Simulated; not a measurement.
# Mg2S2O8, a composed functional: a self-consistent calculation at fixed positions

Program: an electronic-structure code (development build), plane waves with its own PAW datasets. The cell is a slab in vacuum. It was generated, and needn't be a real material.

## Input

Lengths are in Å, energies in eV and positions fractional. Keys for the starting density, mixing and convergence are left out.

```yaml
crystal:
  lattice:
    - [4.666456, 0.0, 0.0]
    - [-2.049868, -4.24254, 0.0]
    - [0.0, 0.0, 22.3533238]
  atoms:
    - { symbol: Mg, position: [0.030855, 0.975553, 0.45434859] }
    - { symbol: Mg, position: [0.047864, 0.001393, 0.60069666] }
    - { symbol: S, position: [0.647832, 0.337969, 0.38025665] }
    - { symbol: S, position: [0.369356, 0.612615, 0.52981581] }
    - { symbol: O, position: [0.763792, 0.229733, 0.43242752] }
    - { symbol: O, position: [0.287166, 0.740341, 0.58585035] }
    - { symbol: O, position: [0.265189, 0.750411, 0.47243252] }
    - { symbol: O, position: [0.797006, 0.258427, 0.61974335] }
    - { symbol: O, position: [0.763153, 0.686338, 0.38406409] }
    - { symbol: O, position: [0.262498, 0.290723, 0.52922261] }
    - { symbol: O, position: [0.732232, 0.774192, 0.53025676] }
    - { symbol: O, position: [0.310011, 0.210568, 0.38710525] }
kpoints:
  mp_grid: { grid: [4, 4, 1], shift: [0.5, 0.5, 0.0] }
magnetization:
  spin_polarized: false
scf:
  occupations: { method: fermi_dirac }
  lower_state_search: "off"
hamiltonian:
  pseudopotentials: { kind: paw }
  xc: { exchange: r2scan, correlation: pbe }
efield:
  axis: 3
  dipole_correction: true
  amplitude: 0.122
basis:
  ecutwfc: 500
```

## Result

- Free energy: -10208.8814 eV per cell, -850.7401 eV per atom (its zero depends on the PAW datasets)
- Energy extrapolated to zero smearing: -10208.7414 eV per cell
- Valence electrons: 80
- k-points at the start of the run: 8
- Spin: not polarised

Electrons near each atom are the smooth valence density's integral over a sphere (radii in Å: Mg 1.40, S 1.32, O 0.95). The spheres may overlap, only waves up to 11 Å⁻¹ are summed, and the values aren't ionic charges.

| Atom | Electrons |
|---|---|
| Mg 1 | 9.70 |
| Mg 2 | 9.19 |
| S 3 | 9.02 |
| S 4 | 9.76 |
| O 5 | 5.98 |
| O 6 | 5.94 |
| O 7 | 5.87 |
| O 8 | 5.39 |
| O 9 | 5.94 |
| O 10 | 6.18 |
| O 11 | 5.99 |
| O 12 | 6.06 |

Long-wave Fourier components of the smooth valence density, as its integral over the cell times exp(-iG·r), in electrons:

| h k l | d, Å | Re | Im |
|---|---|---|---|
| 0 0 1 | 22.353 | -69.1 | -1.91 |
| 0 0 2 | 11.177 | 41.6 | 2.37 |
| 0 0 3 | 7.451 | -10.2 | -1.18 |
| 0 0 4 | 5.588 | -12.4 | -0.44 |
| 0 0 5 | 4.471 | 19.6 | 0.85 |
| 0 1 0 | 4.242 | 10.1 | 0.24 |
| 1 0 0 | 4.202 | 8.78 | -3.08 |
| 0 1 1 | 4.168 | -11.5 | 0.84 |
| 0 1 -1 | 4.168 | -6.71 | -4.97 |
| 1 0 1 | 4.129 | -3.86 | 8.76 |
| 1 0 -1 | 4.129 | -11.5 | 0.23 |
| 1 -1 0 | 3.972 | 12.1 | -3.48 |
| 0 1 2 | 3.966 | 10.8 | 2.79 |
| 0 1 -2 | 3.966 | 1.74 | 9.76 |

This state isn't known to be the ground state.
